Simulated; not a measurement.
# Rb4Cu4Te4Se, r2SCAN: a self-consistent calculation at fixed positions

Program: an electronic-structure code (development build), plane waves with its own PAW datasets. The cell is a crystal's, with a point defect. It was generated, and needn't be a real material.

## Input

Lengths are in Å, energies in eV and positions fractional. Keys for the starting density, mixing and convergence are left out.

```yaml
crystal:
  lattice:
    - [6.456727, -0.021042, -0.038722]
    - [-0.014241, 4.478864, 0.005775]
    - [-0.080096, 0.017651, 13.462713]
  atoms:
    - { symbol: Rb, position: [0.399539, 0.236356, 0.66202] }
    - { symbol: Rb, position: [0.138583, 0.750172, 0.151352] }
    - { symbol: Rb, position: [0.859584, 0.258339, 0.839775] }
    - { symbol: Rb, position: [0.605194, 0.73804, 0.354908] }
    - { symbol: Cu, position: [0.906464, 0.264998, 0.543053] }
    - { symbol: Cu, position: [0.60109, 0.77794, 0.036411] }
    - { symbol: Cu, position: [0.421296, 0.24924, 0.964522] }
    - { symbol: Cu, position: [0.065251, 0.797922, 0.459741] }
    - { symbol: Te, position: [0.183448, 0.269902, 0.382388] }
    - { symbol: Te, position: [0.350941, 0.704348, 0.892321] }
    - { symbol: Te, position: [0.70259, 0.228597, 0.134778] }
    - { symbol: Te, position: [0.822322, 0.784306, 0.614411] }
    - { symbol: Se, position: [0.594431, 0.805002, 0.784703] }
kpoints:
  mp_grid: { grid: [3, 4, 2], shift: [0.5, 0.5, 0.5] }
magnetization:
  spin_polarized: false
scf:
  occupations: { method: fermi_dirac }
  lower_state_search: "off"
hamiltonian:
  pseudopotentials: { kind: paw }
  xc: r2scan
total_charge: 1
basis:
  ecutwfc: 500
```

## Result

- Free energy: -73106.1422 eV per cell, -5623.5494 eV per atom (its zero depends on the PAW datasets)
- Energy extrapolated to zero smearing: -73106.0617 eV per cell
- Valence electrons: 191
- k-points at the start of the run: 12
- Spin: not polarised

Electrons near each atom are the smooth valence density's integral over a sphere (radii in Å: Rb 1.40, Cu 1.40, Te 1.40, Se 1.40). The spheres may overlap, only waves up to 11 Å⁻¹ are summed, and the values aren't ionic charges.

| Atom | Electrons |
|---|---|
| Rb 1 | 7.51 |
| Rb 2 | 7.45 |
| Rb 3 | 7.53 |
| Rb 4 | 7.46 |
| Cu 5 | 18.49 |
| Cu 6 | 18.48 |
| Cu 7 | 18.59 |
| Cu 8 | 18.48 |
| Te 9 | 14.14 |
| Te 10 | 14.55 |
| Te 11 | 14.10 |
| Te 12 | 14.27 |
| Se 13 | 15.56 |

Long-wave Fourier components of the smooth valence density, as its integral over the cell times exp(-iG·r), in electrons:

| h k l | d, Å | Re | Im |
|---|---|---|---|
| 0 0 1 | 13.462 | 2.71 | 14.1 |
| 0 0 2 | 6.731 | 43.5 | 5.48 |
| 1 0 0 | 6.456 | -13.8 | 15.3 |
| 1 0 -1 | 5.849 | -57.4 | 14.8 |
| 1 0 1 | 5.795 | -76.9 | -13.4 |
| 1 0 -2 | 4.687 | -30.8 | 3.17 |
| 1 0 2 | 4.632 | 51.9 | -15.2 |
| 0 0 3 | 4.487 | -7.36 | -8.62 |
| 0 1 0 | 4.479 | 9.95 | 10.8 |
| 0 1 1 | 4.253 | -11.0 | 5.63 |
| 0 1 -1 | 4.247 | 7.10 | 1.80 |
| 0 1 2 | 3.733 | -5.25 | -11.2 |
| 0 1 -2 | 3.724 | 7.15 | 0.24 |
| 1 0 -3 | 3.705 | -40.6 | -14.4 |

This state isn't known to be the ground state.
